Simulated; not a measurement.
# BeB, r2SCAN: a self-consistent calculation at fixed positions

Program: an electronic-structure code (development build), plane waves with its own PAW datasets. The cell is a crystal's, with a point defect. It was generated, and needn't be a real material.

## Input

Lengths are in Å, energies in eV and positions fractional. Keys for the starting density, mixing and convergence are left out.

```yaml
crystal:
  lattice:
    - [0.040597, 2.371534, 2.417393]
    - [2.272655, 0.073087, 2.384903]
    - [2.325184, 2.391573, 0.020558]
  atoms:
    - { symbol: Be, position: [0.246401, 0.261024, 0.244847] }
    - { symbol: B, position: [0.007106, 0.993478, 0.016322] }
kpoints:
  mp_grid: { grid: [7, 7, 7], shift: [0.5, 0.0, 0.5] }
magnetization:
  spin_polarized: false
scf:
  occupations: { method: fermi_dirac }
  lower_state_search: "off"
hamiltonian:
  pseudopotentials: { kind: paw }
  xc: r2scan
basis:
  ecutwfc: 500
```

## Result

- Free energy: -246.5210 eV per cell, -123.2605 eV per atom (its zero depends on the PAW datasets)
- Energy extrapolated to zero smearing: -246.5016 eV per cell
- Valence electrons: 5
- k-points at the start of the run: 172
- Spin: not polarised

Electrons near each atom are the smooth valence density's integral over a sphere (radii in Å: Be 1.31, B 1.15). The spheres may overlap, only waves up to 11 Å⁻¹ are summed, and the values aren't ionic charges.

| Atom | Electrons |
|---|---|
| Be 1 | 1.96 |
| B 2 | 2.44 |

Long-wave Fourier components of the smooth valence density, as its integral over the cell times exp(-iG·r), in electrons:

| h k l | d, Å | Re | Im |
|---|---|---|---|
| 1 1 1 | 2.750 | 1.07 | 0.24 |
| 0 0 1 | 2.720 | 1.09 | -0.48 |
| 1 0 0 | 2.685 | 1.04 | -0.39 |
| 0 1 0 | 2.637 | 0.93 | -0.23 |
| 1 1 0 | 2.390 | 0.56 | 0.04 |
| 1 0 1 | 2.343 | 0.53 | -0.14 |
| 0 1 1 | 2.277 | 0.51 | -0.02 |
| 2 1 1 | 1.692 | 0.08 | -0.02 |
| 1 1 2 | 1.667 | 0.12 | -0.03 |
| 0 1 -1 | 1.655 | 0.07 | 0.03 |
| 1 0 -1 | 1.654 | 0.13 | 0.01 |
| 1 2 1 | 1.644 | 0.03 | 0.00 |
| 1 -1 0 | 1.601 | 0.06 | -0.02 |
| 2 2 1 | 1.444 | -0.02 | 0.10 |

This state isn't known to be the ground state.
